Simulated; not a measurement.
# YSbNi, a composed functional: a self-consistent calculation at fixed positions

Program: an electronic-structure code (development build), plane waves with its own PAW datasets. The cell is strained, with displaced atoms. It was generated, and needn't be a real material.

## Input

Lengths are in Å, energies in eV and positions fractional. Keys for the starting density, mixing and convergence are left out.

```yaml
crystal:
  lattice:
    - [-0.001673, 3.14755, 3.153344]
    - [3.14644, 0.008569, 3.143102]
    - [3.157498, 3.148366, -0.002489]
  atoms:
    - { symbol: "Y", position: [0.531297, 0.437138, 0.539688] }
    - { symbol: Sb, position: [0.007932, 0.98074, 0.007575] }
    - { symbol: Ni, position: [0.294756, 0.259444, 0.205248] }
kpoints:
  mp_grid: { grid: [5, 5, 5], shift: [0.0, 0.0, 0.0] }
magnetization:
  spin_polarized: false
scf:
  occupations: { method: fermi_dirac, width: 0.0121 }
  lower_state_search: "off"
hamiltonian:
  pseudopotentials: { kind: paw }
  xc: { exchange: { rpw86: 0.25, slater: 0.75 }, correlation: pbe }
basis:
  ecutwfc: 420
```

## Result

- Free energy: -15866.7889 eV per cell, -5288.9296 eV per atom (its zero depends on the PAW datasets)
- Energy extrapolated to zero smearing: -15866.7887 eV per cell
- Valence electrons: 44
- k-points at the start of the run: 63
- Spin: not polarised

Electrons near each atom are the smooth valence density's integral over a sphere (radii in Å: Y 1.40, Sb 1.40, Ni 1.38). The spheres may overlap, only waves up to 11 Å⁻¹ are summed, and the values aren't ionic charges.

| Atom | Electrons |
|---|---|
| Y 1 | 9.08 |
| Sb 2 | 13.29 |
| Ni 3 | 17.88 |

Long-wave Fourier components of the smooth valence density, as the integral over the cell of the density times exp(-iG·r), in electrons:

| h k l | d, Å | Re | Im |
|---|---|---|---|
| 0 0 1 | 3.641 | 8.19 | -13.1 |
| 1 0 0 | 3.640 | -0.17 | -13.5 |
| 1 1 1 | 3.637 | 4.72 | 15.4 |
| 0 1 0 | 3.624 | 3.34 | -16.0 |
| 0 1 1 | 3.153 | 1.09 | -1.59 |
| 1 1 0 | 3.149 | 1.50 | 6.42 |
| 1 0 1 | 3.144 | 0.21 | -3.29 |
| 1 0 -1 | 2.233 | 19.6 | -5.93 |
| 1 1 2 | 2.229 | 20.9 | 1.35 |
| 2 1 1 | 2.228 | 20.6 | -4.82 |
| 1 2 1 | 2.224 | 21.1 | 0.77 |
| 1 -1 0 | 2.223 | 20.4 | -5.55 |
| 0 1 -1 | 2.222 | 19.9 | -0.66 |
| 0 1 2 | 1.904 | -1.86 | 9.09 |

This state isn't known to be the ground state. Spin polarisation was switched off, and a magnetic state may lie much lower.
